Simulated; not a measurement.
# Ca4B6Ag2, PBEsol: a self-consistent calculation at fixed positions

Program: an electronic-structure code (development build), plane waves with its own PAW datasets. The cell is a known structure type with other elements put in, then strained and with its atoms displaced. It was generated, and needn't be a real material.

## Input

Lengths are in Å, energies in eV and positions fractional. Keys for the starting density, mixing and convergence are left out.

```yaml
crystal:
  lattice:
    - [-3.827526, 6.766973, 0.122915]
    - [3.834456, 0.07785, 3.97678]
    - [3.907734, 6.813316, 0.059106]
  atoms:
    - { symbol: Ca, position: [0.259499, 0.494606, 0.756885] }
    - { symbol: Ca, position: [0.761117, 0.461648, 0.259651] }
    - { symbol: Ca, position: [0.252927, 0.536684, 0.240372] }
    - { symbol: Ca, position: [0.720965, 0.499825, 0.770451] }
    - { symbol: B, position: [0.780719, 0.947695, 0.399728] }
    - { symbol: B, position: [0.203554, 0.016901, 0.67642] }
    - { symbol: B, position: [0.629013, 0.980993, 0.196436] }
    - { symbol: B, position: [0.305665, 0.994665, 0.840546] }
    - { symbol: B, position: [0.109953, 0.971075, 0.202342] }
    - { symbol: B, position: [0.857837, 0.081861, 0.805894] }
    - { symbol: Ag, position: [0.653198, 0.985469, 0.670841] }
    - { symbol: Ag, position: [0.31654, 0.976574, 0.373959] }
kpoints:
  mp_grid: { grid: [4, 5, 4], shift: [0.5, 0.0, 0.5] }
magnetization:
  spin_polarized: false
scf:
  occupations: { method: fermi_dirac, width: 0.1321 }
  lower_state_search: "off"
hamiltonian:
  pseudopotentials: { kind: paw }
  xc: pbesol
basis:
  ecutwfc: 420
```

## Result

- Free energy: -23129.3279 eV per cell, -1927.4440 eV per atom (its zero depends on the PAW datasets)
- Energy extrapolated to zero smearing: -23129.1524 eV per cell
- Valence electrons: 96
- k-points at the start of the run: 40
- Spin: not polarised

Electrons near each atom are the smooth valence density's integral over a sphere (radii in Å: Ca 1.40, B 1.15, Ag 1.40). The spheres may overlap, only waves up to 11 Å⁻¹ are summed, and the values aren't ionic charges.

| Atom | Electrons |
|---|---|
| Ca 1 | 8.52 |
| Ca 2 | 8.50 |
| Ca 3 | 8.46 |
| Ca 4 | 8.48 |
| B 5 | 2.63 |
| B 6 | 2.53 |
| B 7 | 2.41 |
| B 8 | 2.54 |
| B 9 | 2.29 |
| B 10 | 2.25 |
| Ag 11 | 18.52 |
| Ag 12 | 18.37 |

Long-wave Fourier components of the smooth valence density, as its integral over the cell times exp(-iG·r), in electrons:

| h k l | d, Å | Re | Im |
|---|---|---|---|
| 1 0 1 | 6.788 | -10.8 | -2.73 |
| 1 0 0 | 5.205 | -15.5 | -1.85 |
| 0 0 1 | 5.168 | -17.4 | 3.18 |
| 0 1 1 | 5.162 | -16.9 | -0.17 |
| 1 -1 0 | 5.064 | -17.0 | 0.78 |
| 0 1 0 | 4.007 | 13.6 | 3.37 |
| 1 -1 -1 | 3.867 | 25.5 | -2.18 |
| 1 1 2 | 3.547 | 22.9 | -0.10 |
| 2 0 1 | 3.540 | 26.1 | -0.53 |
| 1 0 2 | 3.505 | 22.3 | -3.81 |
| 1 1 1 | 3.493 | -8.27 | -1.91 |
| 2 -1 1 | 3.453 | 22.9 | -4.10 |
| 1 -1 1 | 3.410 | -9.35 | 5.83 |
| 2 0 2 | 3.394 | 2.09 | -0.21 |

This state isn't known to be the ground state.
